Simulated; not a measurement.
# Se12, PBE: a self-consistent calculation at fixed positions

Program: an electronic-structure code (development build), plane waves with its own PAW datasets. The cell is strained, with displaced atoms. It was generated, and needn't be a real material.

## Input

Lengths are in Å, energies in eV and positions fractional. Keys for the starting density, mixing and convergence are left out.

```yaml
crystal:
  lattice:
    - [2.151511, 3.76241, -4.933185]
    - [-4.537537, 7.699807, 0.030206]
    - [4.525373, 0.012773, 5.040876]
  atoms:
    - { symbol: Se, position: [0.452175, 0.278794, 0.767647] }
    - { symbol: Se, position: [0.448406, 0.78377, 0.784037] }
    - { symbol: Se, position: [0.964836, 0.02865, 0.287566] }
    - { symbol: Se, position: [0.960953, 0.530146, 0.270636] }
    - { symbol: Se, position: [0.145029, 0.035083, 0.832948] }
    - { symbol: Se, position: [0.17123, 0.521384, 0.798215] }
    - { symbol: Se, position: [0.670008, 0.268336, 0.324903] }
    - { symbol: Se, position: [0.649408, 0.765728, 0.329267] }
    - { symbol: Se, position: [0.421539, 0.194794, 0.412104] }
    - { symbol: Se, position: [0.402472, 0.704997, 0.374006] }
    - { symbol: Se, position: [0.894322, 0.450007, 0.902148] }
    - { symbol: Se, position: [0.863642, 0.954673, 0.875943] }
kpoints:
  mp_grid: { grid: [3, 3, 3], shift: [0.5, 0.0, 0.5] }
magnetization:
  spin_polarized: false
scf:
  occupations: { method: fermi_dirac }
  lower_state_search: "off"
hamiltonian:
  pseudopotentials: { kind: paw }
  xc: pbe
basis:
  ecutwfc: 420
```

## Result

- Free energy: -65627.2302 eV per cell, -5468.9359 eV per atom (its zero depends on the PAW datasets)
- Energy extrapolated to zero smearing: -65627.2275 eV per cell
- Valence electrons: 192
- k-points at the start of the run: 14
- Spin: not polarised

Electrons near each atom are the smooth valence density's integral over a sphere (radii in Å: Se 1.40). The spheres may overlap, only waves up to 11 Å⁻¹ are summed, and the values aren't ionic charges.

| Atom | Electrons |
|---|---|
| Se 1 | 15.09 |
| Se 2 | 14.83 |
| Se 3 | 14.86 |
| Se 4 | 15.00 |
| Se 5 | 14.91 |
| Se 6 | 14.92 |
| Se 7 | 15.06 |
| Se 8 | 15.38 |
| Se 9 | 15.18 |
| Se 10 | 15.32 |
| Se 11 | 14.95 |
| Se 12 | 14.90 |

Long-wave Fourier components of the smooth valence density, as its integral over the cell times exp(-iG·r), in electrons:

| h k l | d, Å | Re | Im |
|---|---|---|---|
| 0 1 0 | 8.178 | 1.06 | -1.33 |
| 0 0 1 | 6.166 | -2.85 | 1.48 |
| 1 0 0 | 6.000 | -2.78 | 2.61 |
| 0 1 -1 | 5.659 | -4.56 | -0.10 |
| 1 1 0 | 5.503 | 0.33 | 0.08 |
| 1 1 -1 | 5.320 | 6.00 | -1.98 |
| 1 0 -1 | 4.993 | 2.54 | 1.68 |
| 0 1 1 | 4.416 | 2.34 | 2.66 |
| 1 -1 0 | 4.367 | -2.65 | 4.71 |
| 0 2 0 | 4.089 | -0.38 | -3.46 |
| 1 2 -1 | 4.067 | -4.51 | 7.08 |
| 0 2 -1 | 3.891 | 67.2 | -3.67 |
| 1 0 1 | 3.833 | 64.7 | 4.03 |
| 1 2 0 | 3.830 | 77.3 | -5.49 |

This state isn't known to be the ground state.
